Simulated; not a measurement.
# O4Na4H4, PBE: a self-consistent calculation at fixed positions

Program: an electronic-structure code (development build), plane waves with its own PAW datasets. The cell is a slab in vacuum. It was generated, and needn't be a real material.

## Input

Lengths are in Å, energies in eV and positions fractional. Keys for the starting density, mixing and convergence are left out.

```yaml
crystal:
  lattice:
    - [3.347063, 0.0, 0.0]
    - [-0.052392, -7.443351, 0.0]
    - [0.0, 0.0, 20.86942861]
  atoms:
    - { symbol: O, position: [0.258551, 0.136107, 0.41296183] }
    - { symbol: O, position: [0.255556, 0.847335, 0.53843466] }
    - { symbol: O, position: [0.724975, 0.572195, 0.46440557] }
    - { symbol: O, position: [0.773392, 0.265303, 0.59270567] }
    - { symbol: Na, position: [0.249318, 0.732481, 0.41250228] }
    - { symbol: Na, position: [0.238274, 0.429439, 0.54037134] }
    - { symbol: Na, position: [0.77349, 0.976154, 0.45538646] }
    - { symbol: Na, position: [0.743381, 0.675168, 0.58112189] }
    - { symbol: H, position: [0.243976, 0.178084, 0.46648564] }
    - { symbol: H, position: [0.277578, 0.882574, 0.59214332] }
    - { symbol: H, position: [0.771807, 0.531922, 0.40729433] }
    - { symbol: H, position: [0.767923, 0.223368, 0.53195172] }
kpoints:
  mp_grid: { grid: [5, 3, 1], shift: [0.0, 0.0, 0.0] }
magnetization:
  spin_polarized: false
scf:
  occupations: { method: fermi_dirac }
  lower_state_search: "off"
hamiltonian:
  pseudopotentials: { kind: paw }
  xc: pbe
efield:
  axis: 3
  dipole_correction: true
basis:
  ecutwfc: 420
```

## Result

- Free energy: -8276.1755 eV per cell, -689.6813 eV per atom (its zero depends on the PAW datasets)
- Energy extrapolated to zero smearing: -8276.1674 eV per cell
- Valence electrons: 64
- k-points at the start of the run: 8
- Spin: not polarised

Electrons near each atom are the smooth valence density's integral over a sphere (radii in Å: O 0.95, Na 1.40, H 0.66). The spheres may overlap, only waves up to 11 Å⁻¹ are summed, and the values aren't ionic charges.

| Atom | Electrons |
|---|---|
| O 1 | 5.57 |
| O 2 | 5.62 |
| O 3 | 5.56 |
| O 4 | 5.45 |
| Na 5 | 8.35 |
| Na 6 | 8.41 |
| Na 7 | 8.48 |
| Na 8 | 8.38 |
| H 9 | 0.73 |
| H 10 | 0.72 |
| H 11 | 0.63 |
| H 12 | 0.60 |

Long-wave Fourier components of the smooth valence density, as its integral over the cell times exp(-iG·r), in electrons:

| h k l | d, Å | Re | Im |
|---|---|---|---|
| 0 0 1 | 20.869 | -57.9 | -0.24 |
| 0 0 2 | 10.435 | 41.6 | 0.37 |
| 0 1 0 | 7.443 | -2.09 | 9.05 |
| 0 1 1 | 7.011 | 4.04 | -13.5 |
| 0 1 -1 | 7.011 | 0.00 | -3.38 |
| 0 0 3 | 6.957 | -20.0 | -0.31 |
| 0 1 2 | 6.060 | -5.06 | 15.6 |
| 0 1 -2 | 6.060 | 1.48 | -2.34 |
| 0 0 4 | 5.217 | -0.92 | 0.04 |
| 0 1 3 | 5.082 | 4.77 | -14.8 |
| 0 1 -3 | 5.082 | -1.91 | 7.15 |
| 0 1 4 | 4.272 | -3.33 | 11.4 |
| 0 1 -4 | 4.272 | 1.36 | -10.4 |
| 0 0 5 | 4.174 | 16.2 | 0.39 |

This state isn't known to be the ground state.
